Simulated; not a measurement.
# Ag4Hg2S4, r2SCAN with spin-orbit coupling: a self-consistent calculation at fixed positions

Program: an electronic-structure code (development build), plane waves with its own PAW datasets. The cell is strained, with displaced atoms. It was generated, and needn't be a real material.

## Input

Lengths are in Å, energies in eV and positions fractional. Keys for the starting density, mixing and convergence are left out.

```yaml
crystal:
  lattice:
    - [4.023591, 0.079386, 0.051741]
    - [0.157322, 7.791737, -0.0551]
    - [-1.849185, -0.081367, 6.163353]
  atoms:
    - { symbol: Ag, position: [0.638038, 0.149799, 0.405007] }
    - { symbol: Ag, position: [0.366203, 0.651221, 0.092482] }
    - { symbol: Ag, position: [0.361032, 0.845165, 0.597691] }
    - { symbol: Ag, position: [0.630749, 0.346866, 0.902454] }
    - { symbol: Hg, position: [0.996065, 0.002304, 0.996904] }
    - { symbol: Hg, position: [0.00454, 0.500105, 0.505917] }
    - { symbol: S, position: [0.210202, 0.370738, 0.237026] }
    - { symbol: S, position: [0.782101, 0.881627, 0.270997] }
    - { symbol: S, position: [0.795838, 0.624487, 0.770302] }
    - { symbol: S, position: [0.197287, 0.127653, 0.735786] }
kpoints:
  mp_grid: { grid: [5, 3, 3], shift: [0.5, 0.0, 0.5] }
magnetization:
  noncollinear: true
  spin_orbit: true
scf:
  occupations: { method: fermi_dirac, width: 0.0207 }
hamiltonian:
  pseudopotentials: { kind: paw_fr }
  xc: r2scan
basis:
  ecutwfc: 500
```

## Result

- Free energy: -61614.2179 eV per cell, -6161.4218 eV per atom (its zero depends on the PAW datasets)
- Energy extrapolated to zero smearing: -61614.2179 eV per cell
- Valence electrons: 140
- k-points at the start of the run: 23
- Spin: spinor wavefunctions, with every site's spin moment under 0.01 μB

Electrons near each atom are the smooth valence density's integral over a sphere (radii in Å: Ag 1.40, Hg 1.40, S 1.32). The spheres may overlap, only waves up to 11 Å⁻¹ are summed, and the values aren't ionic charges.

| Atom | Electrons |
|---|---|
| Ag 1 | 18.15 |
| Ag 2 | 18.02 |
| Ag 3 | 18.07 |
| Ag 4 | 18.04 |
| Hg 5 | 18.71 |
| Hg 6 | 18.79 |
| S 7 | 5.46 |
| S 8 | 5.45 |
| S 9 | 5.50 |
| S 10 | 5.47 |

Long-wave Fourier components of the smooth valence density, as its integral over the cell times exp(-iG·r), in electrons:

| h k l | d, Å | Re | Im |
|---|---|---|---|
| 0 1 0 | 7.787 | 0.15 | -0.39 |
| 0 0 1 | 6.186 | 0.11 | 1.67 |
| 0 1 -1 | 4.879 | 1.30 | 0.60 |
| 0 1 1 | 4.809 | 0.59 | -0.99 |
| 0 2 0 | 3.893 | 9.94 | -0.89 |
| 1 0 0 | 3.867 | -5.24 | -0.22 |
| 1 0 -1 | 3.778 | -1.35 | -0.57 |
| 1 1 0 | 3.512 | 25.9 | 1.03 |
| 1 1 -1 | 3.457 | 22.3 | -0.97 |
| 1 -1 0 | 3.417 | -24.7 | 1.66 |
| 1 -1 -1 | 3.344 | 22.2 | 0.17 |
| 0 2 -1 | 3.317 | 16.6 | -0.38 |
| 0 2 1 | 3.273 | -16.7 | -0.81 |
| 0 0 2 | 3.093 | 33.3 | 0.17 |

This state isn't known to be the ground state.
